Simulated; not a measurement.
# Ba2CoMoO6, r2SCAN: a self-consistent calculation at fixed positions

Program: an electronic-structure code (development build), plane waves with its own PAW datasets. The cell is a known structure type with other elements put in, at an estimated volume. It was generated, and needn't be a real material.

## Input

Lengths are in Å, energies in eV and positions fractional. Keys for the starting density, mixing and convergence are left out.

```yaml
crystal:
  lattice:
    - [0.0, 4.058432, 4.058432]
    - [4.058432, 0.0, 4.058432]
    - [4.058432, 4.058432, 0.0]
  atoms:
    - { symbol: Ba, position: [0.25, 0.25, 0.25] }
    - { symbol: Ba, position: [0.75, 0.75, 0.75] }
    - { symbol: Co, position: [0.5, 0.5, 0.5] }
    - { symbol: Mo, position: [0.0, 0.0, 0.0] }
    - { symbol: O, position: [0.7568, 0.2432, 0.2432] }
    - { symbol: O, position: [0.2432, 0.7568, 0.2432] }
    - { symbol: O, position: [0.2432, 0.7568, 0.7568] }
    - { symbol: O, position: [0.7568, 0.2432, 0.7568] }
    - { symbol: O, position: [0.2432, 0.2432, 0.7568] }
    - { symbol: O, position: [0.7568, 0.7568, 0.2432] }
kpoints:
  mp_grid: { grid: [4, 4, 4], shift: [0.0, 0.0, 0.0] }
magnetization:
  spin_polarized: false
scf:
  occupations: { method: fermi_dirac }
  lower_state_search: "off"
hamiltonian:
  pseudopotentials: { kind: paw }
  xc: r2scan
basis:
  ecutwfc: 500
```

## Result

- Free energy: -25447.7112 eV per cell, -2544.7711 eV per atom (its zero depends on the PAW datasets)
- Energy extrapolated to zero smearing: -25447.6302 eV per cell
- Valence electrons: 87
- k-points at the start of the run: 8
- Spin: not polarised

Electrons near each atom are the smooth valence density's integral over a sphere (radii in Å: Ba 1.40, Co 1.39, Mo 1.40, O 0.95). The spheres may overlap, only waves up to 11 Å⁻¹ are summed, and the values aren't ionic charges.

| Atom | Electrons |
|---|---|
| Ba 1 | 7.40 |
| Ba 2 | 7.40 |
| Co 3 | 16.58 |
| Mo 4 | 13.28 |
| O 5 | 5.71 |
| O 6 | 5.71 |
| O 7 | 5.71 |
| O 8 | 5.71 |
| O 9 | 5.71 |
| O 10 | 5.71 |

Long-wave Fourier components of the smooth valence density, as its integral over the cell times exp(-iG·r), in electrons:

| h k l | d, Å | Re | Im |
|---|---|---|---|
| 0 0 1 | 4.686 | -2.89 | 0.00 |
| 0 1 0 | 4.686 | -2.89 | 0.00 |
| 1 0 0 | 4.686 | -2.89 | 0.00 |
| 1 1 1 | 4.686 | -2.89 | 0.00 |
| 0 1 1 | 4.058 | 23.4 | 0.00 |
| 1 0 1 | 4.058 | 23.4 | 0.00 |
| 1 1 0 | 4.058 | 23.4 | 0.00 |
| 0 1 -1 | 2.870 | 16.9 | 0.00 |
| 1 0 -1 | 2.870 | 16.9 | 0.00 |
| 1 1 2 | 2.870 | 16.9 | 0.00 |
| 1 2 1 | 2.870 | 16.9 | 0.00 |
| 1 -1 0 | 2.870 | 16.9 | 0.00 |
| 2 1 1 | 2.870 | 16.9 | 0.00 |
| 0 1 2 | 2.447 | -5.59 | 0.00 |

This state isn't known to be the ground state.
